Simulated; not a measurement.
# Li2SnCd, PBE: a self-consistent calculation at fixed positions

Program: an electronic-structure code (development build), plane waves with its own PAW datasets. The cell is a known structure type with other elements put in, at an estimated volume. It was generated, and needn't be a real material.

## Input

Lengths are in Å, energies in eV and positions fractional. Keys for the starting density, mixing and convergence are left out.

```yaml
crystal:
  lattice:
    - [0.0, 3.387469, 3.387469]
    - [3.387469, 0.0, 3.387469]
    - [3.387469, 3.387469, 0.0]
  atoms:
    - { symbol: Li, position: [0.25, 0.25, 0.25] }
    - { symbol: Sn, position: [0.0, 0.0, 0.0] }
    - { symbol: Cd, position: [0.75, 0.75, 0.75] }
    - { symbol: Li, position: [0.5, 0.5, 0.5] }
kpoints:
  mp_grid: { grid: [5, 5, 5], shift: [0.0, 0.0, 0.0] }
magnetization:
  spin_polarized: false
scf:
  occupations: { method: fermi_dirac }
  lower_state_search: "off"
hamiltonian:
  pseudopotentials: { kind: paw }
  xc: pbe
basis:
  ecutwfc: 420
```

## Result

- Free energy: -14689.2658 eV per cell, -3672.3165 eV per atom (its zero depends on the PAW datasets)
- Energy extrapolated to zero smearing: -14689.2544 eV per cell
- Valence electrons: 40
- k-points at the start of the run: 10
- Spin: not polarised

Electrons near each atom are the smooth valence density's integral over a sphere (radii in Å: Li 1.40, Sn 1.40, Cd 1.40). The spheres may overlap, only waves up to 11 Å⁻¹ are summed, and the values aren't ionic charges.

| Atom | Electrons |
|---|---|
| Li 1 | 2.61 |
| Sn 2 | 12.31 |
| Cd 3 | 18.78 |
| Li 4 | 2.55 |

Long-wave Fourier components of the smooth valence density, as the integral over the cell of the density times exp(-iG·r), in electrons:

| h k l | d, Å | Re | Im |
|---|---|---|---|
| 0 1 0 | 3.912 | 7.87 | 13.5 |
| 1 0 0 | 3.912 | 7.87 | 13.5 |
| 1 1 1 | 3.912 | 7.87 | -13.5 |
| 0 0 1 | 3.912 | 7.87 | 13.5 |
| 0 1 1 | 3.388 | -5.49 | 0.00 |
| 1 0 1 | 3.388 | -5.49 | 0.00 |
| 1 1 0 | 3.388 | -5.49 | 0.00 |
| 1 1 2 | 2.395 | 20.9 | 0.00 |
| 1 2 1 | 2.395 | 20.9 | 0.00 |
| 1 -1 0 | 2.395 | 20.9 | 0.00 |
| 2 1 1 | 2.395 | 20.9 | 0.00 |
| 0 1 -1 | 2.395 | 20.9 | 0.00 |
| 1 0 -1 | 2.395 | 20.9 | 0.00 |
| 0 1 2 | 2.043 | 3.81 | -7.93 |

This state isn't known to be the ground state.
